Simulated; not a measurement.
# Mo2TaN2, r2SCAN: a self-consistent calculation at fixed positions

Program: an electronic-structure code (development build), plane waves with its own PAW datasets. The cell is a crystal's, with a point defect. It was generated, and needn't be a real material.

## Input

Lengths are in Å, energies in eV and positions fractional. Keys for the starting density, mixing and convergence are left out.

```yaml
crystal:
  lattice:
    - [3.113271, 0.020983, -0.031395]
    - [0.020983, 3.09177, 0.015307]
    - [-0.079482, 0.038751, 7.765468]
  atoms:
    - { symbol: Mo, position: [0.022977, 0.4952, 0.901855] }
    - { symbol: Mo, position: [0.49053, 0.985665, 0.118872] }
    - { symbol: Ta, position: [0.024293, 0.467095, 0.349148] }
    - { symbol: "N", position: [0.973209, 0.463336, 0.619627] }
    - { symbol: "N", position: [0.472411, 0.984171, 0.391996] }
kpoints:
  mp_grid: { grid: [6, 6, 3], shift: [0.5, 0.0, 0.0] }
magnetization:
  spin_polarized: false
scf:
  occupations: { method: fermi_dirac, width: 0.0111 }
  lower_state_search: "off"
hamiltonian:
  pseudopotentials: { kind: paw }
  xc: r2scan
basis:
  ecutwfc: 500
```

## Result

- Free energy: -20647.9712 eV per cell, -4129.5942 eV per atom (its zero depends on the PAW datasets)
- Energy extrapolated to zero smearing: -20647.9705 eV per cell
- Valence electrons: 51
- k-points at the start of the run: 54
- Spin: not polarised

Electrons near each atom are the smooth valence density's integral over a sphere (radii in Å: Mo 1.40, Ta 1.40, N 1.02). The spheres may overlap, only waves up to 11 Å⁻¹ are summed, and the values aren't ionic charges.

| Atom | Electrons |
|---|---|
| Mo 1 | 12.47 |
| Mo 2 | 12.95 |
| Ta 3 | 11.51 |
| N 4 | 4.51 |
| N 5 | 5.01 |

Long-wave Fourier components of the smooth valence density, as its integral over the cell times exp(-iG·r), in electrons:

| h k l | d, Å | Re | Im |
|---|---|---|---|
| 0 0 1 | 7.764 | 5.75 | -10.4 |
| 0 0 2 | 3.882 | 2.43 | 6.99 |
| 1 0 0 | 3.113 | 6.46 | -2.74 |
| 0 1 0 | 3.091 | -6.39 | -1.36 |
| 1 0 -1 | 2.910 | -1.62 | -8.94 |
| 0 1 1 | 2.882 | 2.88 | -7.04 |
| 1 0 1 | 2.869 | -4.02 | 7.68 |
| 0 1 -1 | 2.862 | 2.39 | 9.62 |
| 0 0 3 | 2.588 | 2.61 | -0.75 |
| 1 0 -2 | 2.453 | -2.58 | -11.1 |
| 0 1 2 | 2.430 | 1.24 | -10.4 |
| 0 1 -2 | 2.406 | -0.35 | 10.9 |
| 1 0 2 | 2.405 | 1.59 | 10.4 |
| 1 1 0 | 2.209 | -18.9 | -1.99 |

This state isn't known to be the ground state.
